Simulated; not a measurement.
# AgS, PBE with spin-orbit coupling: a self-consistent calculation at fixed positions

Program: an electronic-structure code (development build), plane waves with its own PAW datasets. The cell is a known structure type with other elements put in, at an estimated volume. It was generated, and needn't be a real material.

## Input

Lengths are in Å, energies in eV and positions fractional. Keys for the starting density, mixing and convergence are left out.

```yaml
crystal:
  lattice:
    - [0.0, 2.65616, 2.65616]
    - [2.65616, 0.0, 2.65616]
    - [2.65616, 2.65616, 0.0]
  atoms:
    - { symbol: Ag, position: [0.0, 0.0, 0.0] }
    - { symbol: S, position: [0.5, 0.5, 0.5] }
kpoints:
  mp_grid: { grid: [6, 6, 6], shift: [0.0, 0.0, 0.0] }
magnetization:
  noncollinear: true
  spin_orbit: true
scf:
  occupations: { method: fermi_dirac }
hamiltonian:
  pseudopotentials: { kind: paw_fr }
  xc: pbe
basis:
  ecutwfc: 420
```

## Result

- Free energy: -8494.8161 eV per cell, -4247.4081 eV per atom (its zero depends on the PAW datasets)
- Energy extrapolated to zero smearing: -8494.7869 eV per cell
- Valence electrons: 25
- k-points at the start of the run: 16
- Spin: spinor wavefunctions, with every site's spin moment under 0.01 μB

Electrons near each atom are the smooth valence density's integral over a sphere (radii in Å: Ag 1.40, S 1.32). The spheres may overlap, only waves up to 11 Å⁻¹ are summed, and the values aren't ionic charges.

| Atom | Electrons |
|---|---|
| Ag 1 | 17.97 |
| S 2 | 5.21 |

Long-wave Fourier components of the smooth valence density, as its integral over the cell times exp(-iG·r), in electrons:

| h k l | d, Å | Re | Im |
|---|---|---|---|
| 0 0 1 | 3.067 | 10.1 | 0.00 |
| 0 1 0 | 3.067 | 10.1 | 0.00 |
| 1 0 0 | 3.067 | 10.1 | 0.00 |
| 1 1 1 | 3.067 | 10.1 | 0.00 |
| 0 1 1 | 2.656 | 13.4 | 0.00 |
| 1 0 1 | 2.656 | 13.4 | 0.00 |
| 1 1 0 | 2.656 | 13.4 | 0.00 |
| 1 2 1 | 1.878 | 8.22 | 0.00 |
| 2 1 1 | 1.878 | 8.22 | 0.00 |
| 0 1 -1 | 1.878 | 8.22 | 0.00 |
| 1 0 -1 | 1.878 | 8.22 | 0.00 |
| 1 1 2 | 1.878 | 8.22 | 0.00 |
| 1 -1 0 | 1.878 | 8.22 | 0.00 |
| 0 1 2 | 1.602 | 5.70 | 0.00 |

This state isn't known to be the ground state.
